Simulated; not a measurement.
# Ca2O6NH3, r2SCAN: a self-consistent calculation at fixed positions

Program: an electronic-structure code (development build), plane waves with its own PAW datasets. The cell is a known structure type with other elements put in, at an estimated volume. It was generated, and needn't be a real material.

## Input

Lengths are in Å, energies in eV and positions fractional. Keys for the starting density, mixing and convergence are left out.

```yaml
crystal:
  lattice:
    - [3.311688, 5.73601, 0.0]
    - [-3.311688, 5.73601, 0.0]
    - [0.0, 0.0, 3.646697]
  atoms:
    - { symbol: Ca, position: [0.3333, 0.3334, 0.0] }
    - { symbol: Ca, position: [0.6667, 0.6666, 0.0] }
    - { symbol: O, position: [0.1796, 0.0, 0.0] }
    - { symbol: O, position: [0.0, 0.8204, 0.0] }
    - { symbol: O, position: [0.8204, 0.1796, 0.0] }
    - { symbol: "N", position: [0.0, 0.0, 0.0] }
    - { symbol: O, position: [0.4486, 0.5514, 0.5] }
    - { symbol: O, position: [0.5514, 0.0, 0.5] }
    - { symbol: O, position: [0.0, 0.4486, 0.5] }
    - { symbol: H, position: [0.308161, 0.691839, 0.5] }
    - { symbol: H, position: [0.691839, 0.0, 0.5] }
    - { symbol: H, position: [0.0, 0.308161, 0.5] }
kpoints:
  mp_grid: { grid: [3, 3, 5], shift: [0.0, 0.0, 0.0] }
magnetization:
  spin_polarized: false
scf:
  occupations: { method: fermi_dirac }
  lower_state_search: "off"
hamiltonian:
  pseudopotentials: { kind: paw }
  xc: r2scan
basis:
  ecutwfc: 500
```

## Result

- Free energy: -7490.7098 eV per cell, -624.2258 eV per atom (its zero depends on the PAW datasets)
- Energy extrapolated to zero smearing: -7490.7098 eV per cell
- Valence electrons: 64
- k-points at the start of the run: 12
- Spin: not polarised

Electrons near each atom are the smooth valence density's integral over a sphere (radii in Å: Ca 1.40, O 0.95, N 1.02, H 0.66). The spheres may overlap, only waves up to 11 Å⁻¹ are summed, and the values aren't ionic charges.

| Atom | Electrons |
|---|---|
| Ca 1 | 8.24 |
| Ca 2 | 8.24 |
| O 3 | 6.17 |
| O 4 | 6.17 |
| O 5 | 6.17 |
| N 6 | 7.51 |
| O 7 | 5.85 |
| O 8 | 5.85 |
| O 9 | 5.85 |
| H 10 | 1.17 |
| H 11 | 1.17 |
| H 12 | 1.17 |

Long-wave Fourier components of the smooth valence density, as its integral over the cell times exp(-iG·r), in electrons:

| h k l | d, Å | Re | Im |
|---|---|---|---|
| 0 1 0 | 5.736 | 1.45 | 0.00 |
| 1 0 0 | 5.736 | 1.46 | 0.00 |
| 1 1 0 | 5.736 | 1.46 | 0.00 |
| 0 0 1 | 3.647 | 13.9 | 0.00 |
| 1 2 0 | 3.312 | 9.94 | 2.62 |
| 1 -1 0 | 3.312 | 9.94 | 2.62 |
| 2 1 0 | 3.312 | 9.94 | -2.62 |
| 0 1 1 | 3.077 | 9.78 | 0.00 |
| 0 1 -1 | 3.077 | 9.78 | 0.00 |
| 1 0 1 | 3.077 | 9.79 | 0.00 |
| 1 0 -1 | 3.077 | 9.79 | 0.00 |
| 1 1 1 | 3.077 | 9.79 | 0.00 |
| 1 1 -1 | 3.077 | 9.79 | 0.00 |
| 0 2 0 | 2.868 | 7.43 | 0.00 |

This state isn't known to be the ground state.
